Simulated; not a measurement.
# Sr2RuO4, PBE: a self-consistent calculation at fixed positions

Program: an electronic-structure code (development build), plane waves with its own PAW datasets. The cell matches entry 1542588 of the Crystallography Open Database, at 1.034 times its volume per atom.

## Input

Lengths are in Å, energies in eV and positions fractional. Keys for the starting density, mixing and convergence are left out.

```yaml
crystal:
  lattice:
    - [0.0, 3.914628, 0.0]
    - [3.914628, 0.0, 0.0]
    - [1.957314, 1.957314, -6.422578]
  atoms:
    - { symbol: Sr, position: [0.3538, 0.3538, 0.2924] }
    - { symbol: Sr, position: [0.6462, 0.6462, 0.7076] }
    - { symbol: Ru, position: [0.0, 0.0, 0.0] }
    - { symbol: O, position: [0.5, 0.0, 0.0] }
    - { symbol: O, position: [0.0, 0.5, 0.0] }
    - { symbol: O, position: [0.163, 0.163, 0.674] }
    - { symbol: O, position: [0.837, 0.837, 0.326] }
kpoints:
  mp_grid: { grid: [5, 5, 3], shift: [0.0, 0.0, 0.0] }
magnetization:
  spin_polarized: false
scf:
  occupations: { method: fermi_dirac }
  lower_state_search: "off"
hamiltonian:
  pseudopotentials: { kind: paw }
  xc: pbe
basis:
  ecutwfc: 420
```

## Result

- Free energy: -15241.6579 eV per cell, -2177.3797 eV per atom (its zero depends on the PAW datasets)
- Energy extrapolated to zero smearing: -15241.5865 eV per cell
- Valence electrons: 60
- k-points at the start of the run: 24
- Spin: not polarised

Electrons near each atom are the smooth valence density's integral over a sphere (radii in Å: Sr 1.40, Ru 1.40, O 0.95). The spheres may overlap, only waves up to 11 Å⁻¹ are summed, and the values aren't ionic charges.

| Atom | Electrons |
|---|---|
| Sr 1 | 8.08 |
| Sr 2 | 8.08 |
| Ru 3 | 15.73 |
| O 4 | 5.74 |
| O 5 | 5.74 |
| O 6 | 5.62 |
| O 7 | 5.62 |

Long-wave Fourier components of the smooth valence density, as its integral over the cell times exp(-iG·r), in electrons:

| h k l | d, Å | Re | Im |
|---|---|---|---|
| 0 0 1 | 6.423 | 15.8 | 0.00 |
| 0 1 0 | 3.745 | 9.38 | 0.00 |
| 0 1 1 | 3.745 | 9.38 | 0.00 |
| 1 0 0 | 3.745 | 9.38 | 0.00 |
| 1 0 1 | 3.745 | 9.38 | 0.00 |
| 0 0 2 | 3.211 | 5.15 | 0.00 |
| 0 1 2 | 2.889 | 8.52 | 0.00 |
| 0 1 -1 | 2.889 | 8.52 | 0.00 |
| 1 0 2 | 2.889 | 8.52 | 0.00 |
| 1 0 -1 | 2.889 | 8.52 | 0.00 |
| 1 1 1 | 2.768 | 17.3 | 0.00 |
| 1 -1 0 | 2.768 | 17.3 | 0.00 |
| 1 1 0 | 2.542 | -5.54 | 0.00 |
| 1 1 2 | 2.542 | -5.54 | 0.00 |

This state isn't known to be the ground state.
